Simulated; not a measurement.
# Au2S2Gd2, PBE: a self-consistent calculation at fixed positions

Program: an electronic-structure code (development build), plane waves with its own PAW datasets. The cell is a known structure type with other elements put in, at an estimated volume. It was generated, and needn't be a real material.

## Input

Lengths are in Å, energies in eV and positions fractional. Keys for the starting density, mixing and convergence are left out.

```yaml
crystal:
  lattice:
    - [3.966168, 0.0, 0.0]
    - [0.0, 3.966168, 0.0]
    - [0.0, 0.0, 7.097098]
  atoms:
    - { symbol: Au, position: [0.25, 0.25, 0.645] }
    - { symbol: Au, position: [0.75, 0.75, 0.355] }
    - { symbol: S, position: [0.75, 0.25, 0.0] }
    - { symbol: S, position: [0.25, 0.75, 0.0] }
    - { symbol: Gd, position: [0.25, 0.25, 0.2295] }
    - { symbol: Gd, position: [0.75, 0.75, 0.7705] }
kpoints:
  mp_grid: { grid: [5, 5, 3], shift: [0.5, 0.5, 0.0] }
magnetization:
  spin_polarized: false
scf:
  occupations: { method: cold, width: 0.0558 }
  lower_state_search: "off"
hamiltonian:
  pseudopotentials: { kind: paw }
  xc: pbe
basis:
  ecutwfc: 420
```

## Result

- Free energy: -46756.7134 eV per cell, -7792.7856 eV per atom (its zero depends on the PAW datasets)
- Energy extrapolated to zero smearing: -46756.7167 eV per cell
- Valence electrons: 86
- k-points at the start of the run: 12
- Spin: not polarised

Electrons near each atom are the smooth valence density's integral over a sphere (radii in Å: Au 1.40, S 1.32, Gd 1.40). The spheres may overlap, only waves up to 11 Å⁻¹ are summed, and the values aren't ionic charges.

| Atom | Electrons |
|---|---|
| Au 1 | 17.90 |
| Au 2 | 17.90 |
| S 3 | 5.60 |
| S 4 | 5.60 |
| Gd 5 | 16.19 |
| Gd 6 | 16.19 |

Long-wave Fourier components of the smooth valence density, as its integral over the cell times exp(-iG·r), in electrons:

| h k l | d, Å | Re | Im |
|---|---|---|---|
| 0 0 1 | 7.097 | -6.68 | 0.00 |
| 0 0 2 | 3.549 | -23.0 | 0.00 |
| 0 1 1 | 3.462 | -2.65 | 0.00 |
| 0 1 -1 | 3.462 | 2.65 | 0.00 |
| 1 0 1 | 3.462 | -2.65 | 0.00 |
| 1 0 -1 | 3.462 | 2.65 | 0.00 |
| 1 1 0 | 2.804 | -37.1 | 0.00 |
| 1 -1 0 | 2.804 | 37.1 | 0.00 |
| 0 1 2 | 2.645 | -25.0 | 0.00 |
| 0 1 -2 | 2.645 | 25.0 | 0.00 |
| 1 0 2 | 2.645 | -25.0 | 0.00 |
| 1 0 -2 | 2.645 | 25.0 | 0.00 |
| 1 1 1 | 2.608 | 14.2 | 0.00 |
| 1 1 -1 | 2.608 | 14.2 | 0.00 |

This state isn't known to be the ground state.
